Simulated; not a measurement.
# O6Rb7, a composed functional: a self-consistent calculation at fixed positions

Program: an electronic-structure code (development build), plane waves with its own PAW datasets. The system is an isolated atom, molecule or cluster in a periodic box.

## Input

Lengths are in Å, energies in eV and positions fractional. Keys for the starting density, mixing and convergence are left out.

```yaml
crystal:
  lattice:
    - [14.182116, 0.0, 0.0]
    - [0.0, 12.466599, 0.0]
    - [0.0, 0.0, 13.4631]
  atoms:
    - { symbol: O, position: [0.372170504, 0.350136248, 0.597604549] }
    - { symbol: O, position: [0.485047923, 0.703547131, 0.606662964] }
    - { symbol: O, position: [0.613277443, 0.359620424, 0.628435911] }
    - { symbol: Rb, position: [0.35469666, 0.553746507, 0.701869512] }
    - { symbol: Rb, position: [0.597614122, 0.559890114, 0.725489739] }
    - { symbol: O, position: [0.387681784, 0.641771176, 0.380258716] }
    - { symbol: O, position: [0.51356591, 0.296452869, 0.397219302] }
    - { symbol: Rb, position: [0.260592932, 0.494304989, 0.472715874] }
    - { symbol: O, position: [0.628828281, 0.647243859, 0.407909263] }
    - { symbol: Rb, position: [0.499833903, 0.496136887, 0.500657929] }
    - { symbol: Rb, position: [0.739407068, 0.499883183, 0.527858679] }
    - { symbol: Rb, position: [0.402464567, 0.436296291, 0.274510261] }
    - { symbol: Rb, position: [0.6436636, 0.444026271, 0.298763832] }
kpoints:
  mp_grid: { grid: [1, 1, 1], shift: [0.0, 0.0, 0.0] }
magnetization:
  spin_polarized: true
scf:
  occupations: { method: cold, width: 0.1473 }
hamiltonian:
  pseudopotentials: { kind: paw }
  xc: { exchange: r2scan, correlation: pbe }
basis:
  ecutwfc: 500
```

## Result

- Free energy: -26337.8711 eV per cell, -2025.9901 eV per atom (its zero depends on the PAW datasets)
- Energy extrapolated to zero smearing: -26337.8750 eV per cell
- Valence electrons: 99
- k-points at the start of the run: 1
- Spin: collinear
- Total spin moment of the cell: about 5.0 μB

Electrons near each atom are the smooth valence density's integral over a sphere (radii in Å: O 0.95, Rb 1.40). The spheres may overlap, only waves up to 11 Å⁻¹ are summed, and the values aren't ionic charges. The spin moments are the program's own, from other spheres that don't overlap.

| Atom | Electrons | Spin moment, μB |
|---|---|---|
| O 1 | 5.35 | 0.94 |
| O 2 | 5.35 | 0.95 |
| O 3 | 5.36 | 0.92 |
| Rb 4 | 7.48 | -0.01 |
| Rb 5 | 7.49 | -0.01 |
| O 6 | 5.35 | 0.94 |
| O 7 | 5.35 | 0.94 |
| Rb 8 | 7.48 | -0.01 |
| O 9 | 5.35 | 0.94 |
| Rb 10 | 7.52 | 0.02 |
| Rb 11 | 7.48 | -0.01 |
| Rb 12 | 7.48 | -0.01 |
| Rb 13 | 7.48 | -0.01 |

Long-wave Fourier components of the smooth valence density, as its integral over the cell times exp(-iG·r), in electrons:

| h k l | d, Å | Re | Im |
|---|---|---|---|
| 1 0 0 | 14.182 | -64.3 | -0.05 |
| 0 0 1 | 13.463 | -61.8 | 0.60 |
| 0 1 0 | 12.467 | -73.9 | -0.82 |
| 1 0 1 | 9.764 | 38.1 | -0.36 |
| 1 0 -1 | 9.764 | 37.7 | 0.49 |
| 1 1 0 | 9.363 | 45.1 | 0.38 |
| 1 -1 0 | 9.363 | 43.8 | -0.53 |
| 0 1 1 | 9.147 | 38.9 | -0.06 |
| 0 1 -1 | 9.147 | 50.0 | 0.79 |
| 1 1 1 | 7.687 | -17.9 | 0.30 |
| 1 1 -1 | 7.687 | -29.8 | -0.53 |
| 1 -1 1 | 7.687 | -29.8 | 0.33 |
| 1 -1 -1 | 7.687 | -18.9 | 0.05 |
| 2 0 0 | 7.091 | 7.85 | 0.07 |

This state isn't known to be the ground state.
